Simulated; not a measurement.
# NiF6Pt, HSE06: a self-consistent calculation at fixed positions

Program: an electronic-structure code (development build), plane waves with its own PAW datasets. The cell is strained, with displaced atoms. It was generated, and needn't be a real material.

## Input

Lengths are in Å, energies in eV and positions fractional. Keys for the starting density, mixing and convergence are left out.

```yaml
crystal:
  lattice:
    - [4.76219, 0.000175, 0.001321]
    - [-2.380944, 4.12451, -0.002259]
    - [-2.379823, 1.373071, 4.397545]
  atoms:
    - { symbol: Ni, position: [0.505852, 0.503224, 0.499874] }
    - { symbol: F, position: [0.238169, 0.103277, 0.756715] }
    - { symbol: F, position: [0.897587, 0.387609, 0.759021] }
    - { symbol: F, position: [0.614971, 0.749315, 0.7553] }
    - { symbol: F, position: [0.761659, 0.884538, 0.246884] }
    - { symbol: F, position: [0.119555, 0.636018, 0.254703] }
    - { symbol: F, position: [0.364067, 0.243331, 0.248553] }
    - { symbol: Pt, position: [0.996967, 0.002837, 0.002026] }
kpoints:
  mp_grid: { grid: [3, 3, 3], shift: [0, 0, 0] }
magnetization:
  spin_polarized: false
scf:
  occupations: { method: fermi_dirac }
hamiltonian:
  pseudopotentials: { kind: paw }
  xc: hse06
basis:
  ecutwfc: 420
```

## Result

The hybrid ran on the mesh above. Its free energy and density were then corrected to a 5×5×4 mesh, by adding the change that a PBE run showed between the two meshes.

- Free energy: -23205.0861 eV per cell, -2900.6358 eV per atom (its zero depends on the PAW datasets)
- Valence electrons: 78
- k-points at the start of the run: 14
- Spin: not polarised

Electrons near each atom are the smooth valence density's integral over a sphere (radii in Å: Ni 1.38, F 0.96, Pt 1.40). The spheres may overlap, only waves up to 11 Å⁻¹ are summed, and the values aren't ionic charges.

| Atom | Electrons |
|---|---|
| Ni 1 | 18.32 |
| F 2 | 6.86 |
| F 3 | 6.87 |
| F 4 | 6.83 |
| F 5 | 6.92 |
| F 6 | 6.88 |
| F 7 | 6.88 |
| Pt 8 | 18.77 |

Long-wave Fourier components of the smooth valence density, as its integral over the cell times exp(-iG·r), in electrons:

| h k l | d, Å | Re | Im |
|---|---|---|---|
| 0 0 1 | 4.399 | -0.91 | -0.17 |
| 0 1 0 | 3.938 | -1.03 | 1.08 |
| 1 0 0 | 3.937 | -0.31 | -0.29 |
| 1 -1 -1 | 3.935 | -0.92 | 1.65 |
| 1 -1 0 | 3.499 | 30.6 | 0.00 |
| 1 0 -1 | 3.497 | 30.1 | 0.25 |
| 0 1 1 | 3.496 | 30.3 | -1.51 |
| 0 1 -1 | 2.577 | 18.2 | -0.04 |
| 1 0 1 | 2.576 | 18.1 | -0.27 |
| 1 -1 -2 | 2.575 | 17.6 | 1.07 |
| 1 1 0 | 2.381 | 7.18 | -1.37 |
| 1 -2 -1 | 2.381 | 6.18 | -0.52 |
| 2 -1 -1 | 2.381 | 7.08 | 0.02 |
| 1 -1 1 | 2.224 | -4.21 | -0.13 |

This state isn't known to be the ground state.
